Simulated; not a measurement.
# PdI2Cs2Br4, r2SCAN: a self-consistent calculation at fixed positions

Program: an electronic-structure code (development build), plane waves with its own PAW datasets. The cell matches entry 1535198 of the Crystallography Open Database, at 1.011 times its volume per atom.

## Input

Lengths are in Å, energies in eV and positions fractional. Keys for the starting density, mixing and convergence are left out.

```yaml
crystal:
  lattice:
    - [-4.260556, 4.260556, 4.559511]
    - [4.260556, -4.260556, 4.559511]
    - [4.260556, 4.260556, -4.559511]
  atoms:
    - { symbol: Pd, position: [0.0, 0.0, 0.0] }
    - { symbol: I, position: [0.34815, 0.34815, 0.0] }
    - { symbol: I, position: [0.65185, 0.65185, 0.0] }
    - { symbol: Cs, position: [0.75, 0.25, 0.5] }
    - { symbol: Cs, position: [0.25, 0.75, 0.5] }
    - { symbol: Br, position: [0.20356, 0.20356, 0.40712] }
    - { symbol: Br, position: [0.20356, 0.79644, 0.0] }
    - { symbol: Br, position: [0.79644, 0.79644, 0.59288] }
    - { symbol: Br, position: [0.79644, 0.20356, 0.0] }
kpoints:
  mp_grid: { grid: [3, 3, 3], shift: [0.0, 0.0, 0.0] }
magnetization:
  spin_polarized: false
scf:
  occupations: { method: fermi_dirac }
  lower_state_search: "off"
hamiltonian:
  pseudopotentials: { kind: paw }
  xc: r2scan
basis:
  ecutwfc: 500
```

## Result

- Free energy: -44595.0817 eV per cell, -4955.0091 eV per atom (its zero depends on the PAW datasets)
- Energy extrapolated to zero smearing: -44595.0806 eV per cell
- Valence electrons: 98
- k-points at the start of the run: 6
- Spin: not polarised

Electrons near each atom are the smooth valence density's integral over a sphere (radii in Å: Pd 1.40, I 1.40, Cs 1.40, Br 1.40). The spheres may overlap, only waves up to 11 Å⁻¹ are summed, and the values aren't ionic charges.

| Atom | Electrons |
|---|---|
| Pd 1 | 17.31 |
| I 2 | 15.02 |
| I 3 | 15.02 |
| Cs 4 | 6.68 |
| Cs 5 | 6.68 |
| Br 6 | 6.12 |
| Br 7 | 6.12 |
| Br 8 | 6.12 |
| Br 9 | 6.12 |

Long-wave Fourier components of the smooth valence density, as its integral over the cell times exp(-iG·r), in electrons:

| h k l | d, Å | Re | Im |
|---|---|---|---|
| 0 1 0 | 6.226 | 5.57 | 0.00 |
| 0 1 -1 | 6.226 | 5.57 | 0.00 |
| 1 0 0 | 6.226 | 5.57 | 0.00 |
| 1 0 -1 | 6.226 | 5.57 | 0.00 |
| 0 0 1 | 6.025 | 34.0 | 0.00 |
| 1 -1 0 | 6.025 | 34.0 | 0.00 |
| 1 1 -1 | 4.559 | 14.3 | 0.00 |
| 1 -1 1 | 4.261 | 34.3 | 0.00 |
| 1 -1 -1 | 4.261 | 34.3 | 0.00 |
| 0 2 -1 | 3.636 | 14.8 | 0.00 |
| 1 1 0 | 3.636 | 14.8 | 0.00 |
| 1 1 -2 | 3.636 | 14.8 | 0.00 |
| 2 0 -1 | 3.636 | 14.8 | 0.00 |
| 0 1 1 | 3.516 | -3.87 | 0.00 |

This state isn't known to be the ground state.
